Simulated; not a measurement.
# AuRuS2, a composed functional: a self-consistent calculation at fixed positions

Program: an electronic-structure code (development build), plane waves with its own PAW datasets. The cell is a known structure type with other elements put in, then strained and with its atoms displaced. It was generated, and needn't be a real material.

## Input

Lengths are in Å, energies in eV and positions fractional. Keys for the starting density, mixing and convergence are left out.

```yaml
crystal:
  lattice:
    - [1.762931, 3.075171, -0.008782]
    - [-1.780141, 3.085107, 0.00952]
    - [-1.812006, 1.032553, 7.270298]
  atoms:
    - { symbol: Au, position: [0.896534, 0.278039, 0.513412] }
    - { symbol: Ru, position: [0.345336, 0.280935, 0.015205] }
    - { symbol: S, position: [0.853588, 0.237363, 0.826573] }
    - { symbol: S, position: [0.760856, 0.513934, 0.178118] }
kpoints:
  mp_grid: { grid: [6, 6, 3], shift: [0.0, 0.5, 0.5] }
magnetization:
  spin_polarized: false
scf:
  occupations: { method: fermi_dirac }
  lower_state_search: "off"
hamiltonian:
  pseudopotentials: { kind: paw }
  xc: { exchange: r2scan, correlation: pbesol }
basis:
  ecutwfc: 500
```

## Result

- Free energy: -20893.6489 eV per cell, -5223.4122 eV per atom (its zero depends on the PAW datasets)
- Energy extrapolated to zero smearing: -20893.5964 eV per cell
- Valence electrons: 47
- k-points at the start of the run: 54
- Spin: not polarised

Electrons near each atom are the smooth valence density's integral over a sphere (radii in Å: Au 1.40, Ru 1.40, S 1.32). The spheres may overlap, only waves up to 11 Å⁻¹ are summed, and the values aren't ionic charges.

| Atom | Electrons |
|---|---|
| Au 1 | 17.79 |
| Ru 2 | 15.37 |
| S 3 | 5.57 |
| S 4 | 5.59 |

Long-wave Fourier components of the smooth valence density, as its integral over the cell times exp(-iG·r), in electrons:

| h k l | d, Å | Re | Im |
|---|---|---|---|
| 0 0 1 | 7.261 | 1.80 | 0.01 |
| 0 0 2 | 3.630 | 20.3 | -4.28 |
| 0 1 1 | 3.052 | 1.81 | 3.53 |
| 1 1 0 | 3.050 | 0.33 | -7.65 |
| 1 0 0 | 3.030 | 5.64 | 3.83 |
| 1 1 1 | 2.964 | -10.6 | 18.6 |
| 1 0 -1 | 2.956 | -12.9 | -15.3 |
| 0 1 0 | 2.955 | -6.14 | -23.0 |
| 0 1 2 | 2.691 | -3.74 | -15.1 |
| 1 1 -1 | 2.681 | -10.7 | 11.2 |
| 1 0 1 | 2.660 | -13.3 | -9.55 |
| 1 0 -2 | 2.517 | 2.63 | -2.79 |
| 1 1 2 | 2.515 | -2.74 | 0.33 |
| 0 1 -1 | 2.503 | -2.24 | -0.76 |

This state isn't known to be the ground state.
